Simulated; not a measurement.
# Sn8O16, PBE +U: a self-consistent calculation at fixed positions

Program: an electronic-structure code (development build), plane waves with its own PAW datasets. The cell is a crystal's, with a point defect. It was generated, and needn't be a real material.

## Input

Lengths are in Å, energies in eV and positions fractional. Keys for the starting density, mixing and convergence are left out.

```yaml
crystal:
  lattice:
    - [4.74723482, 4.74723482, 0.0]
    - [-4.74723482, 4.74723482, 0.0]
    - [0.0, 0.0, 6.26634996]
  atoms:
    - { symbol: Sn, position: [0.0, 0.006841674, 0.008726626] }
    - { symbol: Sn, position: [0.0, 0.006841674, 0.491273374] }
    - { symbol: Sn, position: [0.5, 0.5, 0.0] }
    - { symbol: Sn, position: [0.5, 0.5, 0.5] }
    - { symbol: Sn, position: [0.5, 0.0, 0.25] }
    - { symbol: Sn, position: [0.5, 0.0, 0.75] }
    - { symbol: Sn, position: [0.0, 0.5, 0.25] }
    - { symbol: Sn, position: [0.0, 0.489362619, 0.75] }
    - { symbol: O, position: [0.304, 0.0, 0.0] }
    - { symbol: O, position: [0.304, 0.0, 0.5] }
    - { symbol: O, position: [0.804, 0.5, 0.0] }
    - { symbol: O, position: [0.804, 0.5, 0.5] }
    - { symbol: O, position: [0.696, 0.0, 0.0] }
    - { symbol: O, position: [0.696, 0.0, 0.5] }
    - { symbol: O, position: [0.196, 0.5, 0.0] }
    - { symbol: O, position: [0.196, 0.5, 0.5] }
    - { symbol: O, position: [0.5, 0.696, 0.25] }
    - { symbol: O, position: [0.5, 0.696, 0.75] }
    - { symbol: O, position: [0.0, 0.196, 0.25] }
    - { symbol: O, position: [0.0, 0.196, 0.75] }
    - { symbol: O, position: [0.5, 0.304, 0.25] }
    - { symbol: O, position: [0.5, 0.304, 0.75] }
    - { symbol: O, position: [0.0, 0.804, 0.25] }
    - { symbol: O, position: [0.0, 0.804, 0.75], spin: 1.0 }
kpoints:
  mp_grid: { grid: [3, 3, 3], shift: [0.0, 0.0, 0.0] }
magnetization:
  spin_polarized: true
scf:
  occupations: { method: fermi_dirac }
hamiltonian:
  pseudopotentials: { kind: paw }
  xc: pbe
  hubbard:
    projectors: all-electron-ortho-atomic
    sites: [{ species: O, l: p, u_eff: 6.35 }]
basis:
  ecutwfc: 420
total_charge: 1
```

## Result

- Free energy: -57243.8082 eV per cell, -2385.1587 eV per atom (its zero depends on the PAW datasets)
- Energy extrapolated to zero smearing: -57243.8082 eV per cell
- Valence electrons: 207
- k-points at the start of the run: 8
- Spin: collinear

Electrons near each atom are the smooth valence density's integral over a sphere (radii in Å: Sn 1.40, O 0.95). The spheres may overlap, only waves up to 11 Å⁻¹ are summed, and the values aren't ionic charges. The spin moments are the program's own, from other spheres that don't overlap.

| Atom | Electrons | Spin moment, μB |
|---|---|---|
| Sn 1 | 12.70 | 0.00 |
| Sn 2 | 12.70 | 0.00 |
| Sn 3 | 12.68 | 0.00 |
| Sn 4 | 12.68 | 0.00 |
| Sn 5 | 12.67 | 0.00 |
| Sn 6 | 12.68 | 0.00 |
| Sn 7 | 12.67 | 0.00 |
| Sn 8 | 12.71 | 0.00 |
| O 9 | 5.86 | 0.01 |
| O 10 | 5.86 | 0.01 |
| O 11 | 5.86 | 0.00 |
| O 12 | 5.86 | 0.00 |
| O 13 | 5.86 | 0.01 |
| O 14 | 5.86 | 0.01 |
| O 15 | 5.86 | 0.00 |
| O 16 | 5.86 | 0.00 |
| O 17 | 5.86 | 0.00 |
| O 18 | 5.87 | 0.00 |
| O 19 | 5.92 | 0.00 |
| O 20 | 5.88 | 0.00 |
| O 21 | 5.86 | 0.00 |
| O 22 | 5.86 | 0.00 |
| O 23 | 5.87 | 0.00 |
| O 24 | 5.55 | 0.83 |

Long-wave Fourier components of the smooth valence density, as its integral over the cell times exp(-iG·r), in electrons:

| h k l | d, Å | Re | Im |
|---|---|---|---|
| 0 1 0 | 6.714 | -0.13 | -2.04 |
| 1 0 0 | 6.714 | -0.32 | 0.00 |
| 0 0 1 | 6.266 | 0.00 | -1.56 |
| 1 1 0 | 4.747 | -0.09 | -1.86 |
| 1 -1 0 | 4.747 | -0.09 | 1.86 |
| 0 1 1 | 4.581 | 0.99 | -1.23 |
| 0 1 -1 | 4.581 | -0.99 | 1.23 |
| 1 0 1 | 4.581 | 0.00 | -1.44 |
| 1 0 -1 | 4.581 | 0.00 | 1.44 |
| 1 1 1 | 3.784 | 0.87 | -1.12 |
| 1 1 -1 | 3.784 | -0.87 | 1.12 |
| 1 -1 1 | 3.784 | -0.87 | -1.12 |
| 1 -1 -1 | 3.784 | 0.87 | 1.12 |
| 0 2 0 | 3.357 | 78.0 | -0.57 |

This state isn't known to be the ground state.
